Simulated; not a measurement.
# O6La2V2, r2SCAN: a self-consistent calculation at fixed positions

Program: an electronic-structure code (development build), plane waves with its own PAW datasets. The cell matches entry 4124856 of the Crystallography Open Database, at 1.028 times its volume per atom.

## Input

Lengths are in Å, energies in eV and positions fractional. Keys for the starting density, mixing and convergence are left out.

```yaml
crystal:
  lattice:
    - [3.94572831, 3.94572831, 0.0]
    - [3.94572831, -3.94572831, 0.0]
    - [0.0, 0.0, 3.94572831]
  atoms:
    - { symbol: O, position: [0.0, 0.5, 0.0] }
    - { symbol: O, position: [0.5, 0.0, 0.0] }
    - { symbol: O, position: [0.25, 0.75, 0.5] }
    - { symbol: O, position: [0.75, 0.25, 0.5] }
    - { symbol: O, position: [0.25, 0.25, 0.5] }
    - { symbol: O, position: [0.75, 0.75, 0.5] }
    - { symbol: La, position: [0.0, 0.0, 0.0] }
    - { symbol: La, position: [0.5, 0.5, 0.0] }
    - { symbol: V, position: [0.0, 0.5, 0.5], spin: 2.0 }
    - { symbol: V, position: [0.5, 0.0, 0.5], spin: -2.0 }
kpoints:
  mp_grid: { grid: [3, 3, 5], shift: [0.5, 0.5, 0.0] }
magnetization:
  spin_polarized: true
scf:
  occupations: { method: gaussian, width: 0.0684 }
hamiltonian:
  pseudopotentials: { kind: paw }
  xc: r2scan
basis:
  ecutwfc: 500
```

## Result

- Free energy: -21791.6633 eV per cell, -2179.1663 eV per atom (its zero depends on the PAW datasets)
- Energy extrapolated to zero smearing: -21791.6594 eV per cell
- Valence electrons: 84
- k-points at the start of the run: 23 (the crystal's symmetry wasn't imposed)
- Spin: collinear
- Total spin moment of the cell: about 0.0 μB

Electrons near each atom are the smooth valence density's integral over a sphere (radii in Å: O 0.95, La 1.40, V 1.40). The spheres may overlap, only waves up to 11 Å⁻¹ are summed, and the values aren't ionic charges. The spin moments are the program's own, from other spheres that don't overlap.

| Atom | Electrons | Spin moment, μB |
|---|---|---|
| O 1 | 5.75 | -0.04 |
| O 2 | 5.75 | 0.04 |
| O 3 | 5.76 | 0.00 |
| O 4 | 5.76 | 0.00 |
| O 5 | 5.76 | 0.00 |
| O 6 | 5.76 | 0.00 |
| La 7 | 8.04 | 0.00 |
| La 8 | 8.04 | 0.00 |
| V 9 | 13.16 | 1.34 |
| V 10 | 13.16 | -1.34 |

Long-wave Fourier components of the smooth valence density, as the integral over the cell of the density times exp(-iG·r), in electrons:

| h k l | d, Å | Re | Im |
|---|---|---|---|
| 0 0 1 | 3.946 | -18.3 | 0.00 |
| 1 1 0 | 3.946 | -18.2 | 0.00 |
| 1 -1 0 | 3.946 | -18.2 | 0.00 |
| 0 2 0 | 2.790 | 14.0 | 0.00 |
| 1 1 1 | 2.790 | 14.0 | 0.00 |
| 1 1 -1 | 2.790 | 14.0 | 0.00 |
| 1 -1 1 | 2.790 | 14.0 | 0.00 |
| 1 -1 -1 | 2.790 | 14.0 | 0.00 |
| 2 0 0 | 2.790 | 14.0 | 0.00 |
| 0 2 1 | 2.278 | 12.8 | 0.00 |
| 0 2 -1 | 2.278 | 12.8 | 0.00 |
| 2 0 1 | 2.278 | 12.8 | 0.00 |
| 2 0 -1 | 2.278 | 12.8 | 0.00 |
| 0 0 2 | 1.973 | 31.8 | 0.00 |

This state isn't known to be the ground state.
